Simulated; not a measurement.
# YCuS2, revPBE0: a self-consistent calculation at fixed positions

Program: an electronic-structure code (development build), plane waves with its own PAW datasets. The cell is a known structure type with other elements put in, at an estimated volume. It was generated, and needn't be a real material.

## Input

Lengths are in Å, energies in eV and positions fractional. Keys for the starting density, mixing and convergence are left out.

```yaml
crystal:
  lattice:
    - [3.65925775, 0.0, 0.0]
    - [-1.82962938, 3.16901708, 0.0]
    - [-1.82962938, 1.05633869, 6.64225168]
  atoms:
    - { symbol: "Y", position: [0.5, 0.5, 0.5], spin: 0.0 }
    - { symbol: Cu, position: [0.0, 0.0, 0.0], spin: 1.0 }
    - { symbol: S, position: [0.2667, 0.7333, 0.8001], spin: 0.0 }
    - { symbol: S, position: [0.7333, 0.2667, 0.1999], spin: 0.0 }
kpoints:
  mp_grid: { grid: [4, 4, 2], shift: [0, 0, 0] }
magnetization:
  spin_polarized: true
scf:
  occupations: { method: fermi_dirac, width: 0.0267 }
hamiltonian:
  pseudopotentials: { kind: paw }
  xc: revpbe0
basis:
  ecutwfc: 420
```

## Result

The hybrid ran on the mesh above. Its free energy and density were then corrected to a 6×6×3 mesh, by adding the change that a revPBE run showed between the two meshes.

- Free energy: -12295.0922 eV per cell, -3073.7730 eV per atom (its zero depends on the PAW datasets)
- Valence electrons: 42
- k-points at the start of the run: 14
- Spin: collinear, with every site's spin moment under 0.01 μB

Electrons near each atom are the smooth valence density's integral over a sphere (radii in Å: Y 1.40, Cu 1.40, S 1.32). The spheres may overlap, only waves up to 11 Å⁻¹ are summed, and the values aren't ionic charges.

| Atom | Electrons |
|---|---|
| Y 1 | 8.71 |
| Cu 2 | 18.48 |
| S 3 | 5.42 |
| S 4 | 5.42 |

Long-wave Fourier components of the smooth valence density, as its integral over the cell times exp(-iG·r), in electrons:

| h k l | d, Å | Re | Im |
|---|---|---|---|
| 0 0 1 | 6.642 | 12.1 | 0.00 |
| 0 0 2 | 3.321 | 15.7 | 0.00 |
| 0 1 0 | 3.130 | 8.89 | 0.00 |
| 1 0 0 | 3.130 | 8.89 | 0.00 |
| 1 -1 -1 | 3.130 | 8.88 | 0.00 |
| 1 0 -1 | 3.020 | 14.6 | 0.00 |
| 0 1 1 | 3.020 | 14.6 | 0.00 |
| 1 -1 0 | 3.020 | 14.6 | 0.00 |
| 0 1 -1 | 2.674 | 22.3 | 0.00 |
| 1 0 1 | 2.674 | 22.3 | 0.00 |
| 1 -1 -2 | 2.674 | 22.3 | 0.00 |
| 0 1 2 | 2.480 | 7.62 | 0.00 |
| 1 0 -2 | 2.480 | 7.62 | 0.00 |
| 1 -1 1 | 2.480 | 7.62 | 0.00 |

This state isn't known to be the ground state.
